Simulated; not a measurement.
# Er3In3Rh3, PBE: a self-consistent calculation at fixed positions

Program: an electronic-structure code (development build), plane waves with its own PAW datasets. The cell is a known structure type with other elements put in, then strained and with its atoms displaced. It was generated, and needn't be a real material.

## Input

Lengths are in Å, energies in eV and positions fractional. Keys for the starting density, mixing and convergence are left out.

```yaml
crystal:
  lattice:
    - [3.635768, 6.380119, 0.031173]
    - [-3.500428, 6.301981, 0.084026]
    - [-0.027585, 0.034713, 3.77613]
  atoms:
    - { symbol: Er, position: [0.592578, 0.40735, 0.485664] }
    - { symbol: Er, position: [0.393021, 0.006946, 0.499899] }
    - { symbol: Er, position: [0.002517, 0.588723, 0.474851] }
    - { symbol: In, position: [0.259615, 0.74662, 0.988999] }
    - { symbol: In, position: [0.74902, 0.006997, 0.997879] }
    - { symbol: In, position: [0.01093, 0.243977, 0.992881] }
    - { symbol: Rh, position: [0.001307, 0.003077, 0.468399] }
    - { symbol: Rh, position: [0.325531, 0.317973, 0.992299] }
    - { symbol: Rh, position: [0.666919, 0.666771, 0.993631] }
kpoints:
  mp_grid: { grid: [3, 3, 5], shift: [0.0, 0.0, 0.5] }
magnetization:
  spin_polarized: false
scf:
  occupations: { method: fermi_dirac }
  lower_state_search: "off"
hamiltonian:
  pseudopotentials: { kind: paw }
  xc: pbe
basis:
  ecutwfc: 420
```

## Result

- Free energy: -72265.0551 eV per cell, -8029.4506 eV per atom (its zero depends on the PAW datasets)
- Energy extrapolated to zero smearing: -72264.2396 eV per cell
- Valence electrons: 156
- k-points at the start of the run: 23
- Spin: not polarised

Electrons near each atom are the smooth valence density's integral over a sphere (radii in Å: Er 1.40, In 1.40, Rh 1.40). The spheres may overlap, only waves up to 11 Å⁻¹ are summed, and the values aren't ionic charges.

| Atom | Electrons |
|---|---|
| Er 1 | 20.14 |
| Er 2 | 20.21 |
| Er 3 | 20.15 |
| In 4 | 11.78 |
| In 5 | 11.76 |
| In 6 | 11.87 |
| Rh 7 | 16.65 |
| Rh 8 | 16.44 |
| Rh 9 | 16.37 |

Long-wave Fourier components of the smooth valence density, as its integral over the cell times exp(-iG·r), in electrons:

| h k l | d, Å | Re | Im |
|---|---|---|---|
| 1 1 0 | 6.339 | -3.30 | -3.00 |
| 1 0 0 | 6.276 | -0.99 | -2.98 |
| 0 1 0 | 6.160 | -0.72 | -2.71 |
| 0 0 1 | 3.775 | -9.54 | -4.37 |
| 2 1 0 | 3.671 | 3.58 | 18.4 |
| 1 2 0 | 3.602 | 8.55 | -12.7 |
| 1 -1 0 | 3.567 | 8.95 | -16.1 |
| 1 1 1 | 3.270 | -4.76 | -1.79 |
| 0 1 1 | 3.251 | -2.91 | 0.95 |
| 1 0 -1 | 3.241 | -6.38 | 4.39 |
| 1 0 1 | 3.229 | -3.84 | -2.97 |
| 1 1 -1 | 3.218 | -7.62 | 1.52 |
| 0 1 -1 | 3.188 | -3.61 | -0.15 |
| 2 2 0 | 3.170 | 21.1 | -0.72 |

This state isn't known to be the ground state.
